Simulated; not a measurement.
# NaO3Fe2, a composed functional: a self-consistent calculation at fixed positions

Program: an electronic-structure code (development build), plane waves with its own PAW datasets. The cell is strained, with displaced atoms. It was generated, and needn't be a real material.

## Input

Lengths are in Å, energies in eV and positions fractional. Keys for the starting density, mixing and convergence are left out.

```yaml
crystal:
  lattice:
    - [3.09909, -0.080569, 0.037879]
    - [-1.61932, 2.668903, -0.00838]
    - [0.096693, 0.031125, 7.476783]
  atoms:
    - { symbol: Na, position: [0.992847, 0.991982, 0.503124] }
    - { symbol: O, position: [0.327912, 0.655979, 0.66422] }
    - { symbol: O, position: [0.68282, 0.341943, 0.334314] }
    - { symbol: O, position: [0.054014, 0.037673, 0.992733] }
    - { symbol: Fe, position: [0.296676, 0.651034, 0.171982], spin: 4.0 }
    - { symbol: Fe, position: [0.672291, 0.328629, 0.831741], spin: 4.0 }
kpoints:
  mp_grid: { grid: [4, 4, 1], shift: [0, 0, 0] }
magnetization:
  spin_polarized: true
scf:
  occupations: { method: fermi_dirac }
hamiltonian:
  pseudopotentials: { kind: paw }
  xc:
    exchange: pbe
    correlation: pbe
    exx: { coeff: 0.234, omega: 0.125 }
basis:
  ecutwfc: 420
```

## Result

The hybrid ran on the mesh above. Its free energy and density were then corrected to a 7×7×3 mesh, by adding the change that a PBE run showed between the two meshes.

- Free energy: -12147.1784 eV per cell, -2024.5297 eV per atom (its zero depends on the PAW datasets)
- Valence electrons: 59
- k-points at the start of the run: 10
- Spin: collinear
- Total spin moment of the cell: about 9.0 μB

Electrons near each atom are the smooth valence density's integral over a sphere (radii in Å: Na 1.40, O 0.95, Fe 1.40). The spheres may overlap, only waves up to 11 Å⁻¹ are summed, and the values aren't ionic charges. The spin moments are the program's own, from other spheres that don't overlap.

| Atom | Electrons | Spin moment, μB |
|---|---|---|
| Na 1 | 9.06 | 0.00 |
| O 2 | 5.69 | 0.35 |
| O 3 | 5.70 | 0.32 |
| O 4 | 5.74 | 0.29 |
| Fe 5 | 15.32 | 3.65 |
| Fe 6 | 15.34 | 3.79 |

Long-wave Fourier components of the smooth valence density, as its integral over the cell times exp(-iG·r), in electrons:

| h k l | d, Å | Re | Im |
|---|---|---|---|
| 0 0 1 | 7.475 | 5.63 | 0.21 |
| 0 0 2 | 3.737 | -6.00 | 0.40 |
| 1 -1 0 | 2.730 | -6.07 | -0.70 |
| 0 1 0 | 2.626 | -5.23 | -1.37 |
| 1 0 0 | 2.607 | -1.28 | -1.70 |
| 1 -1 1 | 2.579 | 2.64 | 0.29 |
| 1 -1 -1 | 2.550 | -14.5 | -1.98 |
| 0 0 3 | 2.492 | -14.4 | 1.71 |
| 0 1 1 | 2.485 | 3.97 | -0.43 |
| 1 0 1 | 2.482 | -14.3 | -3.23 |
| 0 1 -1 | 2.470 | -14.5 | -3.02 |
| 1 0 -1 | 2.442 | 5.56 | -0.31 |
| 1 -1 2 | 2.223 | 34.5 | -0.32 |
| 1 -1 -2 | 2.186 | -1.21 | -0.78 |

This state isn't known to be the ground state.
